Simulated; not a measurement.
# PtNa2, r2SCAN: a self-consistent calculation at fixed positions

Program: an electronic-structure code (development build), plane waves with its own PAW datasets. The cell is a known structure type with other elements put in, at an estimated volume. It was generated, and needn't be a real material.

## Input

Lengths are in Å, energies in eV and positions fractional. Keys for the starting density, mixing and convergence are left out.

```yaml
crystal:
  lattice:
    - [0.0, 3.263095, 3.263095]
    - [3.263095, 0.0, 3.263095]
    - [3.263095, 3.263095, 0.0]
  atoms:
    - { symbol: Pt, position: [0.0, 0.0, 0.0] }
    - { symbol: Na, position: [0.25, 0.25, 0.25] }
    - { symbol: Na, position: [0.75, 0.75, 0.75] }
kpoints:
  mp_grid: { grid: [5, 5, 5], shift: [0.0, 0.0, 0.0] }
magnetization:
  spin_polarized: false
scf:
  occupations: { method: fermi_dirac }
  lower_state_search: "off"
hamiltonian:
  pseudopotentials: { kind: paw }
  xc: r2scan
basis:
  ecutwfc: 500
```

## Result

- Free energy: -15513.9263 eV per cell, -5171.3088 eV per atom (its zero depends on the PAW datasets)
- Energy extrapolated to zero smearing: -15513.9261 eV per cell
- Valence electrons: 36
- k-points at the start of the run: 10
- Spin: not polarised

Electrons near each atom are the smooth valence density's integral over a sphere (radii in Å: Pt 1.40, Na 1.40). The spheres may overlap, only waves up to 11 Å⁻¹ are summed, and the values aren't ionic charges.

| Atom | Electrons |
|---|---|
| Pt 1 | 17.04 |
| Na 2 | 8.41 |
| Na 3 | 8.41 |

Long-wave Fourier components of the smooth valence density, as its integral over the cell times exp(-iG·r), in electrons:

| h k l | d, Å | Re | Im |
|---|---|---|---|
| 0 0 1 | 3.768 | 13.2 | 0.00 |
| 0 1 0 | 3.768 | 13.2 | 0.00 |
| 1 0 0 | 3.768 | 13.2 | 0.00 |
| 1 1 1 | 3.768 | 13.2 | 0.00 |
| 0 1 1 | 3.263 | -1.91 | 0.00 |
| 1 0 1 | 3.263 | -1.91 | 0.00 |
| 1 1 0 | 3.263 | -1.91 | 0.00 |
| 0 1 -1 | 2.307 | 19.8 | 0.00 |
| 1 0 -1 | 2.307 | 19.8 | 0.00 |
| 1 1 2 | 2.307 | 19.8 | 0.00 |
| 1 2 1 | 2.307 | 19.8 | 0.00 |
| 1 -1 0 | 2.307 | 19.8 | 0.00 |
| 2 1 1 | 2.307 | 19.8 | 0.00 |
| 0 1 2 | 1.968 | 6.21 | 0.00 |

This state isn't known to be the ground state.
